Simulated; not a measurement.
# Mg2Si2Ce, PBE: a self-consistent calculation at fixed positions

Program: an electronic-structure code (development build), plane waves with its own PAW datasets. The cell is strained, with displaced atoms. It was generated, and needn't be a real material.

## Input

Lengths are in Å, energies in eV and positions fractional. Keys for the starting density, mixing and convergence are left out.

```yaml
crystal:
  lattice:
    - [4.012377, -0.008051, 0.09131]
    - [-0.008051, 4.208164, 0.056233]
    - [0.123859, 0.076278, 5.736475]
  atoms:
    - { symbol: Mg, position: [0.972286, 0.504167, 0.503193] }
    - { symbol: Mg, position: [0.47662, 0.010222, 0.509613] }
    - { symbol: Si, position: [0.490226, 0.423816, 0.301095] }
    - { symbol: Si, position: [0.488808, 0.517917, 0.73199] }
    - { symbol: Ce, position: [0.00128, 0.979553, 0.051835] }
kpoints:
  mp_grid: { grid: [5, 4, 3], shift: [0.5, 0.5, 0.0] }
magnetization:
  spin_polarized: false
scf:
  occupations: { method: fermi_dirac, width: 0.0401 }
  lower_state_search: "off"
hamiltonian:
  pseudopotentials: { kind: paw }
  xc: pbe
basis:
  ecutwfc: 420
```

## Result

- Free energy: -11693.1257 eV per cell, -2338.6251 eV per atom (its zero depends on the PAW datasets)
- Energy extrapolated to zero smearing: -11693.1057 eV per cell
- Valence electrons: 40
- k-points at the start of the run: 30
- Spin: not polarised

Electrons near each atom are the smooth valence density's integral over a sphere (radii in Å: Mg 1.40, Si 1.40, Ce 1.40). The spheres may overlap, only waves up to 11 Å⁻¹ are summed, and the values aren't ionic charges.

| Atom | Electrons |
|---|---|
| Mg 1 | 9.65 |
| Mg 2 | 9.63 |
| Si 3 | 3.71 |
| Si 4 | 3.52 |
| Ce 5 | 9.28 |

Long-wave Fourier components of the smooth valence density, as its integral over the cell times exp(-iG·r), in electrons:

| h k l | d, Å | Re | Im |
|---|---|---|---|
| 0 0 1 | 5.731 | -10.5 | -2.05 |
| 0 1 0 | 4.207 | 2.89 | -0.20 |
| 1 0 0 | 4.009 | 2.64 | -0.10 |
| 0 1 1 | 3.436 | 5.25 | -0.53 |
| 1 0 1 | 3.356 | 5.85 | -2.33 |
| 0 1 -1 | 3.349 | 6.33 | 2.82 |
| 1 0 -1 | 3.219 | 5.40 | 1.77 |
| 1 -1 0 | 2.909 | -7.63 | -3.71 |
| 1 1 0 | 2.896 | -7.89 | -0.63 |
| 0 0 2 | 2.865 | 15.3 | -3.27 |
| 1 1 1 | 2.639 | 16.8 | 0.27 |
| 1 -1 1 | 2.609 | 15.5 | 0.82 |
| 1 -1 -1 | 2.580 | 16.2 | 3.90 |
| 1 1 -1 | 2.533 | 15.2 | 3.21 |

This state isn't known to be the ground state.
